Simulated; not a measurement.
# NiFe, LDA: a self-consistent calculation at fixed positions

Program: an electronic-structure code (development build), plane waves with its own PAW datasets. The cell is a known structure type with other elements put in, at an estimated volume. It was generated, and needn't be a real material.

## Input

Lengths are in Å, energies in eV and positions fractional. Keys for the starting density, mixing and convergence are left out.

```yaml
crystal:
  lattice:
    - [2.72422778, 0.0, 0.0]
    - [0.0, 2.72422778, 0.0]
    - [0.0, 0.0, 2.72422778]
  atoms:
    - { symbol: Ni, position: [0.0, 0.0, 0.0], spin: 1.48, spin_axis: [0.0, 0.0, 1.0] }
    - { symbol: Fe, position: [0.5, 0.5, 0.5], spin: 2.97, spin_axis: [1.0, 0.0, 0.0] }
kpoints:
  mp_grid: { grid: [7, 7, 7], shift: [0.5, 0.5, 0.5] }
magnetization:
  noncollinear: true
  spin_orbit: false
scf:
  occupations: { method: fermi_dirac, width: 0.0647 }
hamiltonian:
  pseudopotentials: { kind: paw }
  xc: lda
basis:
  ecutwfc: 420
```

## Result

The moments were held by a constraint that the input above leaves out: spin_locking {"lock_directions": true}.

- Free energy: -10192.8462 eV per cell, -5096.4231 eV per atom (its zero depends on the PAW datasets)
- Energy extrapolated to zero smearing: -10192.8201 eV per cell
- Valence electrons: 34
- k-points at the start of the run: 20
- Spin: spinor wavefunctions
- Total spin moment of the cell: about (2.1, 0.0, 0.0) μB

Electrons near each atom are the smooth valence density's integral over a sphere (radii in Å: Ni 1.38, Fe 1.40). The spheres may overlap, only waves up to 11 Å⁻¹ are summed, and the values aren't ionic charges. The spin moments are the program's own, under a smooth weight round each atom that overlaps its neighbours', so an atom can show some of a neighbour's spin and they needn't add up to the total.

| Atom | Electrons | Spin moment (x, y, z), μB |
|---|---|---|
| Ni 1 | 18.36 | 0.10, 0.00, 0.00 |
| Fe 2 | 16.22 | 2.02, 0.00, 0.00 |

Long-wave Fourier components of the smooth valence density, as the integral over the cell of the density times exp(-iG·r), in electrons:

| h k l | d, Å | Re | Im |
|---|---|---|---|
| 0 0 1 | 2.724 | 2.18 | 0.00 |
| 0 1 0 | 2.724 | 2.18 | 0.00 |
| 1 0 0 | 2.724 | 2.18 | 0.00 |
| 0 1 1 | 1.926 | 18.1 | 0.00 |
| 0 1 -1 | 1.926 | 18.1 | 0.00 |
| 1 0 1 | 1.926 | 18.1 | 0.00 |
| 1 0 -1 | 1.926 | 18.1 | 0.00 |
| 1 1 0 | 1.926 | 18.1 | 0.00 |
| 1 -1 0 | 1.926 | 18.1 | 0.00 |
| 1 1 1 | 1.573 | 1.89 | 0.00 |
| 1 1 -1 | 1.573 | 1.89 | 0.00 |
| 1 -1 1 | 1.573 | 1.89 | 0.00 |
| 1 -1 -1 | 1.573 | 1.89 | 0.00 |
| 0 0 2 | 1.362 | 11.9 | 0.00 |
